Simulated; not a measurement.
# Tb3In2N2Nd3, r2SCAN: a self-consistent calculation at fixed positions

Program: an electronic-structure code (development build), plane waves with its own PAW datasets. The cell is a stack of two films. It was generated, and needn't be a real material.

## Input

Lengths are in Å, energies in eV and positions fractional. Keys for the starting density, mixing and convergence are left out.

```yaml
crystal:
  lattice:
    - [4.96587, 0.015996, -0.113978]
    - [0.015996, 4.971612, -0.002236]
    - [-0.251466, -0.004933, 10.508962]
  atoms:
    - { symbol: Tb, position: [0.468294, 0.324567, 0.109056] }
    - { symbol: Tb, position: [0.460408, 0.816164, 0.321206] }
    - { symbol: Tb, position: [0.961975, 0.817922, 0.109747] }
    - { symbol: In, position: [0.953215, 0.315148, 0.328398] }
    - { symbol: "N", position: [0.461739, 0.824202, 0.10743] }
    - { symbol: In, position: [0.150447, 0.248043, 0.833668] }
    - { symbol: Nd, position: [0.663574, 0.254236, 0.595606] }
    - { symbol: Nd, position: [0.649013, 0.744246, 0.837273] }
    - { symbol: Nd, position: [0.157698, 0.748131, 0.593271] }
    - { symbol: "N", position: [0.661014, 0.753832, 0.59891] }
kpoints:
  mp_grid: { grid: [4, 4, 2], shift: [0.5, 0.0, 0.5] }
magnetization:
  spin_polarized: false
scf:
  occupations: { method: fermi_dirac }
hamiltonian:
  pseudopotentials: { kind: paw }
  xc: r2scan
basis:
  ecutwfc: 500
```

## Result

- Free energy: -63882.7182 eV per cell, -6388.2718 eV per atom (its zero depends on the PAW datasets)
- Energy extrapolated to zero smearing: -63882.0429 eV per cell
- Valence electrons: 135
- k-points at the start of the run: 16
- Spin: not polarised

Electrons near each atom are the smooth valence density's integral over a sphere (radii in Å: Tb 1.40, In 1.40, N 1.02, Nd 1.40). The spheres may overlap, only waves up to 11 Å⁻¹ are summed, and the values aren't ionic charges.

| Atom | Electrons |
|---|---|
| Tb 1 | 16.81 |
| Tb 2 | 16.89 |
| Tb 3 | 16.84 |
| In 4 | 11.53 |
| N 5 | 4.82 |
| In 6 | 11.49 |
| Nd 7 | 11.56 |
| Nd 8 | 11.51 |
| Nd 9 | 11.56 |
| N 10 | 4.79 |

Long-wave Fourier components of the smooth valence density, as its integral over the cell times exp(-iG·r), in electrons:

| h k l | d, Å | Re | Im |
|---|---|---|---|
| 0 0 1 | 10.500 | 5.52 | -14.0 |
| 0 0 2 | 5.250 | -9.56 | -19.0 |
| 0 1 0 | 4.971 | 2.90 | 12.8 |
| 1 0 0 | 4.962 | -11.2 | 2.45 |
| 1 0 -1 | 4.569 | 2.60 | -9.50 |
| 0 1 -1 | 4.495 | -4.25 | 1.14 |
| 0 1 1 | 4.492 | 5.31 | -4.98 |
| 1 0 1 | 4.407 | -3.05 | 2.67 |
| 1 0 -2 | 3.693 | -2.39 | -1.04 |
| 0 1 -2 | 3.611 | -6.52 | -0.10 |
| 0 1 2 | 3.609 | 4.23 | -0.15 |
| 1 0 2 | 3.525 | 5.30 | 5.05 |
| 1 1 0 | 3.523 | -1.32 | -3.82 |
| 1 -1 0 | 3.501 | 3.48 | 2.58 |

This state isn't known to be the ground state.
